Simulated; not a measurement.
# RhLu, PBEsol: a self-consistent calculation at fixed positions

Program: an electronic-structure code (development build), plane waves with its own PAW datasets. The cell is a known structure type with other elements put in, at an estimated volume. It was generated, and needn't be a real material.

## Input

Lengths are in Å, energies in eV and positions fractional. Keys for the starting density, mixing and convergence are left out.

```yaml
crystal:
  lattice:
    - [3.355208, 0.0, 0.0]
    - [0.0, 3.355208, 0.0]
    - [0.0, 0.0, 3.355208]
  atoms:
    - { symbol: Rh, position: [0.5, 0.5, 0.5] }
    - { symbol: Lu, position: [0.0, 0.0, 0.0] }
kpoints:
  mp_grid: { grid: [5, 5, 5], shift: [0.0, 0.0, 0.0] }
magnetization:
  spin_polarized: false
scf:
  occupations: { method: gaussian, width: 0.077 }
  lower_state_search: "off"
hamiltonian:
  pseudopotentials: { kind: paw }
  xc: pbesol
basis:
  ecutwfc: 420
```

## Result

- Free energy: -20952.1721 eV per cell, -10476.0861 eV per atom (its zero depends on the PAW datasets)
- Energy extrapolated to zero smearing: -20952.1721 eV per cell
- Valence electrons: 42
- k-points at the start of the run: 10
- Spin: not polarised

Electrons near each atom are the smooth valence density's integral over a sphere (radii in Å: Rh 1.40, Lu 1.40). The spheres may overlap, only waves up to 11 Å⁻¹ are summed, and the values aren't ionic charges.

| Atom | Electrons |
|---|---|
| Rh 1 | 16.27 |
| Lu 2 | 23.02 |

Long-wave Fourier components of the smooth valence density, as its integral over the cell times exp(-iG·r), in electrons:

| h k l | d, Å | Re | Im |
|---|---|---|---|
| 0 0 1 | 3.355 | 6.56 | 0.00 |
| 0 1 0 | 3.355 | 6.56 | 0.00 |
| 1 0 0 | 3.355 | 6.56 | 0.00 |
| 0 1 1 | 2.373 | 23.0 | 0.00 |
| 0 1 -1 | 2.373 | 23.0 | 0.00 |
| 1 0 1 | 2.373 | 23.0 | 0.00 |
| 1 0 -1 | 2.373 | 23.0 | 0.00 |
| 1 1 0 | 2.373 | 23.0 | 0.00 |
| 1 -1 0 | 2.373 | 23.0 | 0.00 |
| 1 1 1 | 1.937 | 5.89 | 0.00 |
| 1 1 -1 | 1.937 | 5.89 | 0.00 |
| 1 -1 1 | 1.937 | 5.89 | 0.00 |
| 1 -1 -1 | 1.937 | 5.89 | 0.00 |
| 0 0 2 | 1.678 | 15.0 | 0.00 |

This state isn't known to be the ground state.
